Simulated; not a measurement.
# Ni4Si2O8, PBE +U: a self-consistent calculation at fixed positions

Program: an electronic-structure code (development build), plane waves with its own PAW datasets. The cell matches entry 9000729 of the Crystallography Open Database, at 1.006 times its volume per atom.

## Input

Lengths are in Å, energies in eV and positions fractional. Keys for the starting density, mixing and convergence are left out.

```yaml
crystal:
  lattice:
    - [0.0, 4.05598338, 4.05598338]
    - [4.05598338, 0.0, 4.05598338]
    - [4.05598338, 4.05598338, 0.0]
  atoms:
    - { symbol: Ni, position: [0.5, 0.5, 0.5], spin: 2.0 }
    - { symbol: Ni, position: [0.0, 0.5, 0.5], spin: 2.0 }
    - { symbol: Ni, position: [0.5, 0.5, 0.0], spin: 2.0 }
    - { symbol: Ni, position: [0.5, 0.0, 0.5], spin: 2.0 }
    - { symbol: Si, position: [0.125, 0.125, 0.125] }
    - { symbol: Si, position: [0.875, 0.875, 0.875] }
    - { symbol: O, position: [0.2435, 0.2435, 0.2435] }
    - { symbol: O, position: [0.2305, 0.7565, 0.7565] }
    - { symbol: O, position: [0.2435, 0.2435, 0.7695] }
    - { symbol: O, position: [0.7565, 0.2305, 0.7565] }
    - { symbol: O, position: [0.7695, 0.2435, 0.2435] }
    - { symbol: O, position: [0.7565, 0.7565, 0.7565] }
    - { symbol: O, position: [0.2435, 0.7695, 0.2435] }
    - { symbol: O, position: [0.7565, 0.7565, 0.2305] }
kpoints:
  mp_grid: { grid: [4, 4, 4], shift: [0.0, 0.0, 0.0] }
magnetization:
  spin_polarized: true
scf:
  occupations: { method: fermi_dirac }
hamiltonian:
  pseudopotentials: { kind: paw }
  xc: pbe
  hubbard:
    projectors: all-electron-ortho-atomic
    sites: [{ species: Ni, l: d, u_eff: 6.84 }]
basis:
  ecutwfc: 420
```

## Result

- Free energy: -29166.8791 eV per cell, -2083.3485 eV per atom (its zero depends on the PAW datasets)
- Energy extrapolated to zero smearing: -29166.8791 eV per cell
- Valence electrons: 128
- k-points at the start of the run: 8
- Spin: collinear
- Total spin moment of the cell: about 8.0 μB

Electrons near each atom are the smooth valence density's integral over a sphere (radii in Å: Ni 1.38, Si 1.40, O 0.95). The spheres may overlap, only waves up to 11 Å⁻¹ are summed, and the values aren't ionic charges. The spin moments are the program's own, from other spheres that don't overlap.

| Atom | Electrons | Spin moment, μB |
|---|---|---|
| Ni 1 | 17.51 | 1.72 |
| Ni 2 | 17.51 | 1.72 |
| Ni 3 | 17.51 | 1.72 |
| Ni 4 | 17.51 | 1.72 |
| Si 5 | 6.55 | 0.01 |
| Si 6 | 6.55 | 0.01 |
| O 7 | 5.86 | 0.09 |
| O 8 | 5.86 | 0.09 |
| O 9 | 5.86 | 0.09 |
| O 10 | 5.86 | 0.09 |
| O 11 | 5.86 | 0.09 |
| O 12 | 5.86 | 0.09 |
| O 13 | 5.86 | 0.09 |
| O 14 | 5.86 | 0.09 |

Long-wave Fourier components of the smooth valence density, as its integral over the cell times exp(-iG·r), in electrons:

| h k l | d, Å | Re | Im |
|---|---|---|---|
| 0 0 1 | 4.683 | -25.6 | 0.00 |
| 0 1 0 | 4.683 | -25.6 | 0.00 |
| 1 0 0 | 4.683 | -25.6 | 0.00 |
| 1 1 1 | 4.683 | 25.6 | 0.00 |
| 0 1 -1 | 2.868 | 1.71 | 0.00 |
| 1 0 -1 | 2.868 | 1.71 | 0.00 |
| 1 1 2 | 2.868 | -1.71 | 0.00 |
| 1 2 1 | 2.868 | -1.71 | 0.00 |
| 1 -1 0 | 2.868 | 1.71 | 0.00 |
| 2 1 1 | 2.868 | -1.71 | 0.00 |
| 0 1 2 | 2.446 | -25.4 | 0.00 |
| 0 2 1 | 2.446 | -25.4 | 0.00 |
| 1 0 2 | 2.446 | -25.4 | 0.00 |
| 1 1 -1 | 2.446 | 25.4 | 0.00 |

This state isn't known to be the ground state.
